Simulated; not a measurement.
# Ir3Os, HSE06: a self-consistent calculation at fixed positions

Program: an electronic-structure code (development build), plane waves with its own PAW datasets. The cell is a known structure type with other elements put in, at an estimated volume. It was generated, and needn't be a real material.

## Input

Lengths are in Å, energies in eV and positions fractional. Keys for the starting density, mixing and convergence are left out.

```yaml
crystal:
  lattice:
    - [3.82385, 0.0, 0.0]
    - [0.0, 3.82385, 0.0]
    - [0.0, 0.0, 3.82385]
  atoms:
    - { symbol: Ir, position: [0.0, 0.5, 0.5] }
    - { symbol: Ir, position: [0.5, 0.0, 0.5] }
    - { symbol: Ir, position: [0.5, 0.5, 0.0] }
    - { symbol: Os, position: [0.0, 0.0, 0.0] }
kpoints:
  mp_grid: { grid: [3, 3, 3], shift: [0, 0, 0] }
magnetization:
  spin_polarized: false
scf:
  occupations: { method: fermi_dirac }
hamiltonian:
  pseudopotentials: { kind: paw }
  xc: hse06
basis:
  ecutwfc: 420
```

## Result

The hybrid ran on the mesh above. Its free energy and density were then corrected to a 5×5×5 mesh, by adding the change that a PBE run showed between the two meshes.

- Free energy: -47196.5940 eV per cell, -11799.1485 eV per atom (its zero depends on the PAW datasets)
- Valence electrons: 67
- k-points at the start of the run: 4
- Spin: not polarised

Electrons near each atom are the smooth valence density's integral over a sphere (radii in Å: Ir 1.40, Os 1.40). The spheres may overlap, only waves up to 11 Å⁻¹ are summed, and the values aren't ionic charges.

| Atom | Electrons |
|---|---|
| Ir 1 | 16.29 |
| Ir 2 | 16.29 |
| Ir 3 | 16.29 |
| Os 4 | 15.07 |

Long-wave Fourier components of the smooth valence density, as its integral over the cell times exp(-iG·r), in electrons:

| h k l | d, Å | Re | Im |
|---|---|---|---|
| 0 0 1 | 3.824 | -0.94 | 0.00 |
| 0 1 0 | 3.824 | -0.94 | 0.00 |
| 1 0 0 | 3.824 | -0.94 | 0.00 |
| 0 1 1 | 2.704 | -0.82 | 0.00 |
| 0 1 -1 | 2.704 | -0.82 | 0.00 |
| 1 0 1 | 2.704 | -0.82 | 0.00 |
| 1 0 -1 | 2.704 | -0.82 | 0.00 |
| 1 1 0 | 2.704 | -0.82 | 0.00 |
| 1 -1 0 | 2.704 | -0.82 | 0.00 |
| 1 1 1 | 2.208 | 26.0 | 0.00 |
| 1 1 -1 | 2.208 | 26.0 | 0.00 |
| 1 -1 1 | 2.208 | 26.0 | 0.00 |
| 1 -1 -1 | 2.208 | 26.0 | 0.00 |
| 0 0 2 | 1.912 | 20.2 | 0.00 |

This state isn't known to be the ground state.
